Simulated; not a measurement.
# SnI2Be2, PBE: a self-consistent calculation at fixed positions

Program: an electronic-structure code (development build), plane waves with its own PAW datasets. The cell is a known structure type with other elements put in, at an estimated volume. It was generated, and needn't be a real material.

## Input

Lengths are in Å, energies in eV and positions fractional. Keys for the starting density, mixing and convergence are left out.

```yaml
crystal:
  lattice:
    - [4.098673, 0.0, 0.0]
    - [-2.049336, 3.549556, 0.0]
    - [0.0, 0.0, 10.007724]
  atoms:
    - { symbol: Sn, position: [0.0, 0.0, 0.5] }
    - { symbol: I, position: [0.3333, 0.6667, 0.84441] }
    - { symbol: I, position: [0.6667, 0.3333, 0.15559] }
    - { symbol: Be, position: [0.3333, 0.6667, 0.34534] }
    - { symbol: Be, position: [0.6667, 0.3333, 0.65466] }
kpoints:
  mp_grid: { grid: [5, 5, 2], shift: [0.0, 0.0, 0.0] }
magnetization:
  spin_polarized: false
scf:
  occupations: { method: fermi_dirac }
  lower_state_search: "off"
hamiltonian:
  pseudopotentials: { kind: paw }
  xc: pbe
basis:
  ecutwfc: 420
```

## Result

- Free energy: -21233.4629 eV per cell, -4246.6926 eV per atom (its zero depends on the PAW datasets)
- Energy extrapolated to zero smearing: -21233.4167 eV per cell
- Valence electrons: 52
- k-points at the start of the run: 18
- Spin: not polarised

Electrons near each atom are the smooth valence density's integral over a sphere (radii in Å: Sn 1.40, I 1.40, Be 1.31). The spheres may overlap, only waves up to 11 Å⁻¹ are summed, and the values aren't ionic charges.

| Atom | Electrons |
|---|---|
| Sn 1 | 12.12 |
| I 2 | 15.00 |
| I 3 | 15.00 |
| Be 4 | 1.21 |
| Be 5 | 1.21 |

Long-wave Fourier components of the smooth valence density, as its integral over the cell times exp(-iG·r), in electrons:

| h k l | d, Å | Re | Im |
|---|---|---|---|
| 0 0 1 | 10.008 | 2.87 | 0.00 |
| 0 1 0 | 3.550 | -2.90 | 0.00 |
| 1 0 0 | 3.550 | -2.90 | 0.00 |
| 1 -1 0 | 3.550 | -2.91 | 0.00 |
| 0 1 1 | 3.345 | -29.7 | 0.00 |
| 0 1 -1 | 3.345 | 0.42 | 0.00 |
| 1 0 1 | 3.345 | 0.42 | 0.00 |
| 1 0 -1 | 3.345 | -29.7 | 0.00 |
| 1 -1 1 | 3.345 | -29.7 | 0.00 |
| 1 -1 -1 | 3.345 | 0.41 | 0.00 |
| 0 0 3 | 3.336 | -29.4 | 0.00 |
| 0 1 2 | 2.895 | -4.66 | 0.00 |
| 0 1 -2 | 2.895 | 27.8 | 0.00 |
| 1 0 2 | 2.895 | 27.8 | 0.00 |

This state isn't known to be the ground state.
